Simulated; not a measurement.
# Li2Mn4O8, a composed functional: a self-consistent calculation at fixed positions

Program: an electronic-structure code (development build), plane waves with its own PAW datasets. The cell matches entry 1514021 of the Crystallography Open Database, at 0.965 times its volume per atom.

## Input

Lengths are in Å, energies in eV and positions fractional. Keys for the starting density, mixing and convergence are left out.

```yaml
crystal:
  lattice:
    - [0.0, 4.07443288, 4.07443288]
    - [4.07443288, 0.0, 4.07443288]
    - [4.07443288, 4.07443288, 0.0]
  atoms:
    - { symbol: Li, position: [0.125, 0.125, 0.125] }
    - { symbol: Li, position: [0.875, 0.875, 0.875] }
    - { symbol: Mn, position: [0.5, 0.5, 0.5] }
    - { symbol: Mn, position: [0.0, 0.5, 0.5] }
    - { symbol: Mn, position: [0.5, 0.5, 0.0] }
    - { symbol: Mn, position: [0.5, 0.0, 0.5] }
    - { symbol: O, position: [0.26341, 0.26341, 0.26341] }
    - { symbol: O, position: [0.29023, 0.73659, 0.73659] }
    - { symbol: O, position: [0.26341, 0.26341, 0.70977] }
    - { symbol: O, position: [0.73659, 0.29023, 0.73659] }
    - { symbol: O, position: [0.70977, 0.26341, 0.26341] }
    - { symbol: O, position: [0.73659, 0.73659, 0.73659] }
    - { symbol: O, position: [0.26341, 0.70977, 0.26341] }
    - { symbol: O, position: [0.73659, 0.73659, 0.29023] }
kpoints:
  mp_grid: { grid: [4, 4, 4], shift: [0.0, 0.0, 0.0] }
magnetization:
  spin_polarized: false
scf:
  occupations: { method: methfessel_paxton, width: 0.2647 }
  lower_state_search: "off"
hamiltonian:
  pseudopotentials: { kind: paw }
  xc: { exchange: r2scan, correlation: pbe }
basis:
  ecutwfc: 500
```

## Result

- Free energy: -20575.1688 eV per cell, -1469.6549 eV per atom (its zero depends on the PAW datasets)
- Energy extrapolated to zero smearing: -20575.1420 eV per cell
- Valence electrons: 114
- k-points at the start of the run: 8
- Spin: not polarised

Electrons near each atom are the smooth valence density's integral over a sphere (radii in Å: Li 1.40, Mn 1.40, O 0.95). The spheres may overlap, only waves up to 11 Å⁻¹ are summed, and the values aren't ionic charges.

| Atom | Electrons |
|---|---|
| Li 1 | 3.60 |
| Li 2 | 3.60 |
| Mn 3 | 15.65 |
| Mn 4 | 15.65 |
| Mn 5 | 15.65 |
| Mn 6 | 15.65 |
| O 7 | 5.77 |
| O 8 | 5.77 |
| O 9 | 5.77 |
| O 10 | 5.77 |
| O 11 | 5.77 |
| O 12 | 5.77 |
| O 13 | 5.77 |
| O 14 | 5.77 |

Long-wave Fourier components of the smooth valence density, as its integral over the cell times exp(-iG·r), in electrons:

| h k l | d, Å | Re | Im |
|---|---|---|---|
| 0 0 1 | 4.705 | -27.1 | 0.00 |
| 0 1 0 | 4.705 | -27.1 | 0.00 |
| 1 0 0 | 4.705 | -27.1 | 0.00 |
| 1 1 1 | 4.705 | 27.1 | 0.00 |
| 0 1 -1 | 2.881 | 4.70 | 0.00 |
| 1 0 -1 | 2.881 | 4.70 | 0.00 |
| 1 1 2 | 2.881 | -4.70 | 0.00 |
| 1 2 1 | 2.881 | -4.70 | 0.00 |
| 1 -1 0 | 2.881 | 4.70 | 0.00 |
| 2 1 1 | 2.881 | -4.70 | 0.00 |
| 0 1 2 | 2.457 | -19.0 | 0.00 |
| 0 2 1 | 2.457 | -19.0 | 0.00 |
| 1 0 2 | 2.457 | -19.0 | 0.00 |
| 1 1 -1 | 2.457 | 19.0 | 0.00 |

This state isn't known to be the ground state.
